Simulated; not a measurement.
# Zr4N4Se2, B3LYP5: a self-consistent calculation at fixed positions

Program: an electronic-structure code (development build), plane waves with its own PAW datasets. The cell is a known structure type with other elements put in, at an estimated volume. It was generated, and needn't be a real material.

## Input

Lengths are in Å, energies in eV and positions fractional. Keys for the starting density, mixing and convergence are left out.

```yaml
crystal:
  lattice:
    - [3.674363, 0.0, 0.0]
    - [-1.837181, 3.182094, 0.0]
    - [0.0, 0.0, 13.042919]
  atoms:
    - { symbol: Zr, position: [0.3333, 0.6667, 0.8975] }
    - { symbol: Zr, position: [0.6666, 0.3333, 0.3975] }
    - { symbol: Zr, position: [0.3333, 0.6667, 0.6025] }
    - { symbol: Zr, position: [0.6667, 0.3334, 0.1025] }
    - { symbol: "N", position: [0.3333, 0.6667, 0.0809] }
    - { symbol: "N", position: [0.6666, 0.3333, 0.5809] }
    - { symbol: "N", position: [0.3333, 0.6667, 0.4191] }
    - { symbol: "N", position: [0.6667, 0.3334, 0.9191] }
    - { symbol: Se, position: [0.0, 0.0, 0.25] }
    - { symbol: Se, position: [0.0, 0.0, 0.75] }
kpoints:
  mp_grid: { grid: [3, 3, 1], shift: [0, 0, 0] }
magnetization:
  spin_polarized: false
scf:
  occupations: { method: fermi_dirac }
hamiltonian:
  pseudopotentials: { kind: paw }
  xc: b3lyp5
basis:
  ecutwfc: 420
```

## Result

The hybrid ran on the mesh above. Its free energy and density were then corrected to a 6×6×2 mesh, by adding the change that a BLYP run showed between the two meshes.

- Free energy: -29270.8102 eV per cell, -2927.0810 eV per atom (its zero depends on the PAW datasets)
- Valence electrons: 100
- k-points at the start of the run: 4
- Spin: not polarised

Electrons near each atom are the smooth valence density's integral over a sphere (radii in Å: Zr 1.40, N 1.02, Se 1.40). The spheres may overlap, only waves up to 11 Å⁻¹ are summed, and the values aren't ionic charges.

| Atom | Electrons |
|---|---|
| Zr 1 | 10.13 |
| Zr 2 | 10.13 |
| Zr 3 | 10.13 |
| Zr 4 | 10.13 |
| N 5 | 5.03 |
| N 6 | 5.03 |
| N 7 | 5.03 |
| N 8 | 5.03 |
| Se 9 | 15.32 |
| Se 10 | 15.32 |

Long-wave Fourier components of the smooth valence density, as its integral over the cell times exp(-iG·r), in electrons:

| h k l | d, Å | Re | Im |
|---|---|---|---|
| 0 0 2 | 6.521 | -8.33 | 0.00 |
| 0 0 4 | 3.261 | -5.18 | 0.00 |
| 0 1 0 | 3.182 | 2.69 | 0.00 |
| 1 0 0 | 3.182 | 2.69 | 0.00 |
| 1 -1 0 | 3.182 | 2.68 | -0.01 |
| 0 1 1 | 3.091 | -6.43 | 0.00 |
| 0 1 -1 | 3.091 | 6.42 | 0.00 |
| 1 0 1 | 3.091 | 6.43 | 0.00 |
| 1 0 -1 | 3.091 | -6.42 | 0.00 |
| 1 -1 1 | 3.091 | -6.43 | 0.00 |
| 1 -1 -1 | 3.091 | 6.43 | 0.00 |
| 0 1 2 | 2.860 | -28.1 | 0.00 |
| 0 1 -2 | 2.860 | -28.1 | 0.00 |
| 1 0 2 | 2.860 | -28.1 | 0.00 |

This state isn't known to be the ground state.
